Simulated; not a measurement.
# Ga3Zr, r2SCAN: a self-consistent calculation at fixed positions

Program: an electronic-structure code (development build), plane waves with its own PAW datasets. The cell is a known structure type with other elements put in, at an estimated volume. It was generated, and needn't be a real material.

## Input

Lengths are in Å, energies in eV and positions fractional. Keys for the starting density, mixing and convergence are left out.

```yaml
crystal:
  lattice:
    - [4.035393, 0.0, 0.0]
    - [0.0, 4.035393, 0.0]
    - [0.0, 0.0, 4.035393]
  atoms:
    - { symbol: Ga, position: [0.0, 0.5, 0.5] }
    - { symbol: Ga, position: [0.5, 0.0, 0.5] }
    - { symbol: Ga, position: [0.5, 0.5, 0.0] }
    - { symbol: Zr, position: [0.0, 0.0, 0.0] }
kpoints:
  mp_grid: { grid: [5, 5, 5], shift: [0.5, 0.5, 0.5] }
magnetization:
  spin_polarized: false
scf:
  occupations: { method: fermi_dirac }
  lower_state_search: "off"
hamiltonian:
  pseudopotentials: { kind: paw }
  xc: r2scan
basis:
  ecutwfc: 500
```

## Result

- Free energy: -15567.6620 eV per cell, -3891.9155 eV per atom (its zero depends on the PAW datasets)
- Energy extrapolated to zero smearing: -15567.6245 eV per cell
- Valence electrons: 51
- k-points at the start of the run: 10
- Spin: not polarised

Electrons near each atom are the smooth valence density's integral over a sphere (radii in Å: Ga 1.40, Zr 1.40). The spheres may overlap, only waves up to 11 Å⁻¹ are summed, and the values aren't ionic charges.

| Atom | Electrons |
|---|---|
| Ga 1 | 12.09 |
| Ga 2 | 12.09 |
| Ga 3 | 12.09 |
| Zr 4 | 10.09 |

Long-wave Fourier components of the smooth valence density, as the integral over the cell of the density times exp(-iG·r), in electrons:

| h k l | d, Å | Re | Im |
|---|---|---|---|
| 0 0 1 | 4.035 | -2.53 | 0.00 |
| 0 1 0 | 4.035 | -2.53 | 0.00 |
| 1 0 0 | 4.035 | -2.53 | 0.00 |
| 0 1 1 | 2.853 | -3.35 | 0.00 |
| 0 1 -1 | 2.853 | -3.35 | 0.00 |
| 1 0 1 | 2.853 | -3.35 | 0.00 |
| 1 0 -1 | 2.853 | -3.35 | 0.00 |
| 1 1 0 | 2.853 | -3.35 | 0.00 |
| 1 -1 0 | 2.853 | -3.35 | 0.00 |
| 1 1 1 | 2.330 | 27.4 | 0.00 |
| 1 1 -1 | 2.330 | 27.4 | 0.00 |
| 1 -1 1 | 2.330 | 27.4 | 0.00 |
| 1 -1 -1 | 2.330 | 27.4 | 0.00 |
| 0 0 2 | 2.018 | 24.0 | 0.00 |

This state isn't known to be the ground state.
